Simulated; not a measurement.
# Tb2N2, r2SCAN: a self-consistent calculation at fixed positions

Program: an electronic-structure code (development build), plane waves with its own PAW datasets. The cell is a known structure type with other elements put in, at an estimated volume. It was generated, and needn't be a real material.

## Input

Lengths are in Å, energies in eV and positions fractional. Keys for the starting density, mixing and convergence are left out.

```yaml
crystal:
  lattice:
    - [2.4427982, 2.4427982, 0.0]
    - [-2.4427982, 2.4427982, 0.0]
    - [0.0, 0.0, 4.88559641]
  atoms:
    - { symbol: Tb, position: [0.0, 0.0, 0.0], spin: 6.0 }
    - { symbol: Tb, position: [0.5, 0.5, 0.5], spin: 6.0 }
    - { symbol: "N", position: [0.0, 0.0, 0.5] }
    - { symbol: "N", position: [0.5, 0.5, 0.0] }
kpoints:
  mp_grid: { grid: [5, 5, 4], shift: [0.0, 0.0, 0.0] }
magnetization:
  spin_polarized: true
scf:
  occupations: { method: gaussian, width: 0.0233 }
hamiltonian:
  pseudopotentials: { kind: paw }
  xc: r2scan
basis:
  ecutwfc: 500
```

## Result

- Free energy: -20691.2006 eV per cell, -5172.8001 eV per atom (its zero depends on the PAW datasets)
- Energy extrapolated to zero smearing: -20691.1998 eV per cell
- Valence electrons: 48
- k-points at the start of the run: 18
- Spin: collinear
- Total spin moment of the cell: about 12.1 μB

Electrons near each atom are the smooth valence density's integral over a sphere (radii in Å: Tb 1.40, N 1.02). The spheres may overlap, only waves up to 11 Å⁻¹ are summed, and the values aren't ionic charges. The spin moments are the program's own, from other spheres that don't overlap.

| Atom | Electrons | Spin moment, μB |
|---|---|---|
| Tb 1 | 16.86 | 6.00 |
| Tb 2 | 16.86 | 6.00 |
| N 3 | 4.89 | -0.05 |
| N 4 | 4.89 | -0.05 |

Long-wave Fourier components of the smooth valence density, as its integral over the cell times exp(-iG·r), in electrons:

| h k l | d, Å | Re | Im |
|---|---|---|---|
| 0 1 1 | 2.821 | 15.2 | 0.00 |
| 0 1 -1 | 2.821 | 15.2 | 0.00 |
| 1 0 1 | 2.821 | 15.2 | 0.00 |
| 1 0 -1 | 2.821 | 15.2 | 0.00 |
| 0 0 2 | 2.443 | 24.9 | 0.00 |
| 1 1 0 | 2.443 | 24.9 | 0.00 |
| 1 -1 0 | 2.443 | 24.9 | 0.00 |
| 1 1 2 | 1.727 | 15.0 | 0.00 |
| 1 1 -2 | 1.727 | 15.0 | 0.00 |
| 1 -1 2 | 1.727 | 15.0 | 0.00 |
| 1 -1 -2 | 1.727 | 15.0 | 0.00 |
| 0 2 0 | 1.727 | 15.0 | 0.00 |
| 2 0 0 | 1.727 | 15.0 | 0.00 |
| 0 1 3 | 1.473 | 7.01 | 0.00 |

This state isn't known to be the ground state. An open f shell has many self-consistent states, and a run often ends in a higher one.
